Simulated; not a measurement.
# V2Ca2N2, a composed functional: a self-consistent calculation at fixed positions

Program: an electronic-structure code (development build), plane waves with its own PAW datasets. The cell is a known structure type with other elements put in, at an estimated volume. It was generated, and needn't be a real material.

## Input

Lengths are in Å, energies in eV and positions fractional. Keys for the starting density, mixing and convergence are left out.

```yaml
crystal:
  lattice:
    - [3.494228, 0.0, 0.0]
    - [0.0, 3.494228, 0.0]
    - [0.0, 0.0, 7.397583]
  atoms:
    - { symbol: V, position: [0.0, 0.5, 0.0839], spin: 2.0 }
    - { symbol: V, position: [0.5, 0.0, 0.9161], spin: -2.0 }
    - { symbol: Ca, position: [0.0, 0.5, 0.6503] }
    - { symbol: Ca, position: [0.5, 0.0, 0.3497] }
    - { symbol: "N", position: [0.0, 0.5, 0.33] }
    - { symbol: "N", position: [0.5, 0.0, 0.67] }
kpoints:
  mp_grid: { grid: [5, 5, 3], shift: [0, 0, 0] }
magnetization:
  spin_polarized: true
scf:
  occupations: { method: cold, width: 0.1569 }
hamiltonian:
  pseudopotentials: { kind: paw }
  xc: { preset: r2scan0, exx: 0.09 }
basis:
  ecutwfc: 500
```

## Result

- Free energy: -10249.7521 eV per cell, -1708.2920 eV per atom (its zero depends on the PAW datasets)
- Energy extrapolated to zero smearing: -10249.7533 eV per cell
- Valence electrons: 56
- k-points at the start of the run: 12
- Spin: collinear
- Total spin moment of the cell: about 0.0 μB

Electrons near each atom are the smooth valence density's integral over a sphere (radii in Å: V 1.40, Ca 1.40, N 1.02). The spheres may overlap, only waves up to 11 Å⁻¹ are summed, and the values aren't ionic charges. The spin moments are the program's own, from other spheres that don't overlap.

| Atom | Electrons | Spin moment, μB |
|---|---|---|
| V 1 | 12.46 | 0.48 |
| V 2 | 12.46 | -0.49 |
| Ca 3 | 8.67 | 0.00 |
| Ca 4 | 8.67 | 0.00 |
| N 5 | 4.95 | -0.06 |
| N 6 | 4.95 | 0.06 |

Long-wave Fourier components of the smooth valence density, as its integral over the cell times exp(-iG·r), in electrons:

| h k l | d, Å | Re | Im |
|---|---|---|---|
| 0 0 1 | 7.398 | 5.72 | 0.00 |
| 0 0 2 | 3.699 | 1.00 | 0.00 |
| 0 1 1 | 3.159 | 0.00 | 5.52 |
| 0 1 -1 | 3.159 | 0.00 | -5.52 |
| 1 0 1 | 3.159 | 0.00 | -5.52 |
| 1 0 -1 | 3.159 | 0.00 | 5.52 |
| 0 1 2 | 2.540 | 0.00 | 16.8 |
| 0 1 -2 | 2.540 | 0.00 | -16.8 |
| 1 0 2 | 2.540 | 0.00 | -16.8 |
| 1 0 -2 | 2.540 | 0.00 | 16.8 |
| 1 1 0 | 2.471 | -29.2 | 0.00 |
| 1 -1 0 | 2.471 | -29.2 | 0.00 |
| 0 0 3 | 2.466 | 14.8 | 0.00 |
| 1 1 1 | 2.344 | -3.59 | 0.00 |

This state isn't known to be the ground state. A hybrid can settle in a wrong state on a partly filled d or f shell, so these values are doubtful.
